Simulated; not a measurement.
# C6N2Br2, ωPBEh: a self-consistent calculation at fixed positions

Program: an electronic-structure code (development build), plane waves with its own PAW datasets. The cell matches entry 7155755 of the Crystallography Open Database, at 1.002 times its volume per atom.

## Input

Lengths are in Å, energies in eV and positions fractional. Keys for the starting density, mixing and convergence are left out.

```yaml
crystal:
  lattice:
    - [5.099264, 0.0, 0.0]
    - [0.0, 6.178567, 0.0]
    - [-0.620419, 0.0, 6.177616]
  atoms:
    - { symbol: C, position: [0.0347, 0.25, 0.7405] }
    - { symbol: C, position: [0.9653, 0.75, 0.2595] }
    - { symbol: C, position: [0.8902, 0.25, 0.8805] }
    - { symbol: C, position: [0.1098, 0.75, 0.1195] }
    - { symbol: C, position: [0.7189, 0.25, 0.039] }
    - { symbol: C, position: [0.2811, 0.75, 0.961] }
    - { symbol: "N", position: [0.5766, 0.25, 0.1721] }
    - { symbol: "N", position: [0.4234, 0.75, 0.8279] }
    - { symbol: Br, position: [0.24708, 0.25, 0.52785] }
    - { symbol: Br, position: [0.75292, 0.75, 0.47215] }
kpoints:
  mp_grid: { grid: [3, 2, 2], shift: [0, 0, 0] }
magnetization:
  spin_polarized: false
scf:
  occupations: { method: fermi_dirac }
hamiltonian:
  pseudopotentials: { kind: paw }
  xc: wpbeh
basis:
  ecutwfc: 420
```

## Result

The hybrid ran on the mesh above. Its free energy and density were then corrected to a 4×3×3 mesh, by adding the change that a PBE run showed between the two meshes.

- Free energy: -7835.3863 eV per cell, -783.5386 eV per atom (its zero depends on the PAW datasets)
- Valence electrons: 48
- k-points at the start of the run: 8
- Spin: not polarised

Electrons near each atom are the smooth valence density's integral over a sphere (radii in Å: C 1.06, N 1.02, Br 1.40). The spheres may overlap, only waves up to 11 Å⁻¹ are summed, and the values aren't ionic charges.

| Atom | Electrons |
|---|---|
| C 1 | 4.47 |
| C 2 | 4.47 |
| C 3 | 4.76 |
| C 4 | 4.76 |
| C 5 | 5.01 |
| C 6 | 5.01 |
| N 7 | 5.28 |
| N 8 | 5.28 |
| Br 9 | 6.25 |
| Br 10 | 6.25 |

Long-wave Fourier components of the smooth valence density, as the integral over the cell of the density times exp(-iG·r), in electrons:

| h k l | d, Å | Re | Im |
|---|---|---|---|
| 0 0 1 | 6.178 | 4.60 | 0.00 |
| 1 0 0 | 5.074 | 2.54 | 0.00 |
| 0 1 1 | 4.369 | 2.97 | 0.00 |
| 0 1 -1 | 4.369 | -2.97 | 0.00 |
| 1 0 -1 | 4.128 | -6.40 | 0.00 |
| 1 1 0 | 3.921 | 3.48 | 0.00 |
| 1 -1 0 | 3.921 | -3.48 | 0.00 |
| 1 0 1 | 3.742 | 2.95 | 0.00 |
| 1 1 -1 | 3.433 | 1.63 | 0.00 |
| 1 -1 -1 | 3.433 | -1.63 | 0.00 |
| 1 1 1 | 3.201 | 27.4 | 0.00 |
| 1 -1 1 | 3.201 | -27.4 | 0.00 |
| 0 2 0 | 3.089 | -26.5 | 0.00 |
| 0 0 2 | 3.089 | 1.18 | 0.00 |

This state isn't known to be the ground state.
